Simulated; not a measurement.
# LuCd2, r2SCAN: a self-consistent calculation at fixed positions

Program: an electronic-structure code (development build), plane waves with its own PAW datasets. The cell is a known structure type with other elements put in, then strained and with its atoms displaced. It was generated, and needn't be a real material.

## Input

Lengths are in Å, energies in eV and positions fractional. Keys for the starting density, mixing and convergence are left out.

```yaml
crystal:
  lattice:
    - [0.018178, 3.50047, -0.025489]
    - [3.538704, 0.018178, 0.006825]
    - [1.76636, 1.80444, -6.164632]
  atoms:
    - { symbol: Lu, position: [0.976537, 0.982332, 0.0048] }
    - { symbol: Cd, position: [0.328041, 0.364508, 0.327666] }
    - { symbol: Cd, position: [0.665483, 0.668731, 0.663997] }
kpoints:
  mp_grid: { grid: [5, 5, 3], shift: [0.5, 0.0, 0.0] }
magnetization:
  spin_polarized: false
scf:
  occupations: { method: fermi_dirac }
  lower_state_search: "off"
hamiltonian:
  pseudopotentials: { kind: paw }
  xc: r2scan
basis:
  ecutwfc: 500
```

## Result

- Free energy: -31280.5688 eV per cell, -10426.8563 eV per atom (its zero depends on the PAW datasets)
- Energy extrapolated to zero smearing: -31280.5370 eV per cell
- Valence electrons: 65
- k-points at the start of the run: 38
- Spin: not polarised

Electrons near each atom are the smooth valence density's integral over a sphere (radii in Å: Lu 1.40, Cd 1.40). The spheres may overlap, only waves up to 11 Å⁻¹ are summed, and the values aren't ionic charges.

| Atom | Electrons |
|---|---|
| Lu 1 | 22.75 |
| Cd 2 | 18.75 |
| Cd 3 | 18.72 |

Long-wave Fourier components of the smooth valence density, as the integral over the cell of the density times exp(-iG·r), in electrons:

| h k l | d, Å | Re | Im |
|---|---|---|---|
| 0 0 1 | 6.155 | 4.69 | -1.14 |
| 0 1 0 | 3.404 | 1.42 | 3.80 |
| 0 1 1 | 3.397 | 5.78 | 2.46 |
| 1 0 1 | 3.380 | 3.02 | 1.43 |
| 1 0 0 | 3.354 | 3.80 | 2.39 |
| 0 0 2 | 3.077 | 3.10 | -1.80 |
| 0 1 -1 | 2.685 | 40.2 | -0.96 |
| 1 0 2 | 2.682 | 40.6 | 3.19 |
| 0 1 2 | 2.674 | 40.5 | -0.48 |
| 1 0 -1 | 2.644 | 40.0 | 2.64 |
| 1 1 1 | 2.501 | 38.0 | 2.09 |
| 1 -1 0 | 2.476 | 37.9 | 3.41 |
| 1 1 2 | 2.324 | 2.23 | 3.23 |
| 1 1 0 | 2.311 | 4.69 | 4.45 |

This state isn't known to be the ground state.
